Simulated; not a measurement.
# SnAg3Ta, PBE: a self-consistent calculation at fixed positions

Program: an electronic-structure code (development build), plane waves with its own PAW datasets. The cell is a known structure type with other elements put in, at an estimated volume. It was generated, and needn't be a real material.

## Input

Lengths are in Å, energies in eV and positions fractional. Keys for the starting density, mixing and convergence are left out.

```yaml
crystal:
  lattice:
    - [5.255277, 0.0, 0.0]
    - [0.0, 5.255277, 0.0]
    - [0.0, 0.0, 5.255277]
  atoms:
    - { symbol: Sn, position: [0.5, 0.5, 0.5] }
    - { symbol: Ag, position: [0.0, 0.5, 0.5] }
    - { symbol: Ag, position: [0.5, 0.0, 0.5] }
    - { symbol: Ag, position: [0.5, 0.5, 0.0] }
    - { symbol: Ta, position: [0.0, 0.0, 0.0] }
kpoints:
  mp_grid: { grid: [4, 4, 4], shift: [0.0, 0.0, 0.0] }
magnetization:
  spin_polarized: false
scf:
  occupations: { method: gaussian, width: 0.2371 }
  lower_state_search: "off"
hamiltonian:
  pseudopotentials: { kind: paw }
  xc: pbe
basis:
  ecutwfc: 420
```

## Result

- Free energy: -38720.3823 eV per cell, -7744.0765 eV per atom (its zero depends on the PAW datasets)
- Energy extrapolated to zero smearing: -38720.2581 eV per cell
- Valence electrons: 84
- k-points at the start of the run: 10
- Spin: not polarised

Electrons near each atom are the smooth valence density's integral over a sphere (radii in Å: Sn 1.40, Ag 1.40, Ta 1.40). The spheres may overlap, only waves up to 11 Å⁻¹ are summed, and the values aren't ionic charges.

| Atom | Electrons |
|---|---|
| Sn 1 | 12.46 |
| Ag 2 | 17.98 |
| Ag 3 | 17.98 |
| Ag 4 | 17.98 |
| Ta 5 | 10.51 |

Long-wave Fourier components of the smooth valence density, as its integral over the cell times exp(-iG·r), in electrons:

| h k l | d, Å | Re | Im |
|---|---|---|---|
| 0 0 1 | 5.255 | -17.9 | 0.00 |
| 0 1 0 | 5.255 | -17.9 | 0.00 |
| 1 0 0 | 5.255 | -17.9 | 0.00 |
| 0 1 1 | 3.716 | 3.01 | 0.00 |
| 0 1 -1 | 3.716 | 3.01 | 0.00 |
| 1 0 1 | 3.716 | 3.01 | 0.00 |
| 1 0 -1 | 3.716 | 3.01 | 0.00 |
| 1 1 0 | 3.716 | 3.01 | 0.00 |
| 1 -1 0 | 3.716 | 3.01 | 0.00 |
| 1 1 1 | 3.034 | 36.3 | 0.00 |
| 1 1 -1 | 3.034 | 36.3 | 0.00 |
| 1 -1 1 | 3.034 | 36.3 | 0.00 |
| 1 -1 -1 | 3.034 | 36.3 | 0.00 |
| 0 0 2 | 2.628 | 46.6 | 0.00 |

This state isn't known to be the ground state.
